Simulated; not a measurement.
# ReTe6Mg, PBEsol: a self-consistent calculation at fixed positions

Program: an electronic-structure code (development build), plane waves with its own PAW datasets. The cell is a known structure type with other elements put in, at an estimated volume. It was generated, and needn't be a real material.

## Input

Lengths are in Å, energies in eV and positions fractional. Keys for the starting density, mixing and convergence are left out.

```yaml
crystal:
  lattice:
    - [6.83393433, 0.0, 0.0]
    - [-3.41696766, 5.91836701, 0.0]
    - [0.0, -3.94557405, 5.88086187]
  atoms:
    - { symbol: Re, position: [0.0, 0.0, 0.0] }
    - { symbol: Te, position: [0.245, 0.9, 0.76] }
    - { symbol: Te, position: [0.86, 0.105, 0.76] }
    - { symbol: Te, position: [0.655, 0.515, 0.76] }
    - { symbol: Te, position: [0.755, 0.1, 0.24] }
    - { symbol: Te, position: [0.14, 0.895, 0.24] }
    - { symbol: Te, position: [0.345, 0.485, 0.24] }
    - { symbol: Mg, position: [0.5, 0.0, 0.5] }
kpoints:
  mp_grid: { grid: [3, 4, 3], shift: [0.5, 0.0, 0.5] }
magnetization:
  spin_polarized: false
scf:
  occupations: { method: cold, width: 0.0133 }
  lower_state_search: "off"
hamiltonian:
  pseudopotentials: { kind: paw }
  xc: pbesol
basis:
  ecutwfc: 420
```

## Result

- Free energy: -54054.3483 eV per cell, -6756.7935 eV per atom (its zero depends on the PAW datasets)
- Energy extrapolated to zero smearing: -54054.3481 eV per cell
- Valence electrons: 121
- k-points at the start of the run: 19
- Spin: not polarised

Electrons near each atom are the smooth valence density's integral over a sphere (radii in Å: Re 1.40, Te 1.40, Mg 1.40). The spheres may overlap, only waves up to 11 Å⁻¹ are summed, and the values aren't ionic charges.

| Atom | Electrons |
|---|---|
| Re 1 | 14.33 |
| Te 2 | 14.17 |
| Te 3 | 14.16 |
| Te 4 | 14.16 |
| Te 5 | 14.17 |
| Te 6 | 14.16 |
| Te 7 | 14.16 |
| Mg 8 | 9.45 |

Long-wave Fourier components of the smooth valence density, as its integral over the cell times exp(-iG·r), in electrons:

| h k l | d, Å | Re | Im |
|---|---|---|---|
| 0 0 1 | 5.881 | 8.89 | 0.00 |
| 0 1 -1 | 5.611 | 6.51 | 0.00 |
| 1 0 0 | 5.611 | 6.51 | 0.00 |
| 1 -1 0 | 5.611 | 6.50 | 0.00 |
| 0 1 0 | 4.915 | 35.6 | 0.00 |
| 1 0 -1 | 4.915 | 35.5 | 0.00 |
| 1 -1 1 | 4.915 | 35.6 | 0.00 |
| 0 1 -2 | 3.537 | 4.73 | 0.00 |
| 1 0 1 | 3.537 | 4.73 | 0.00 |
| 1 -1 -1 | 3.537 | 4.73 | 0.00 |
| 1 1 -1 | 3.417 | -10.4 | 0.00 |
| 2 -1 0 | 3.417 | -10.4 | 0.00 |
| 1 -2 1 | 3.417 | -10.4 | 0.00 |
| 1 0 -2 | 3.031 | 0.71 | 0.00 |

This state isn't known to be the ground state.
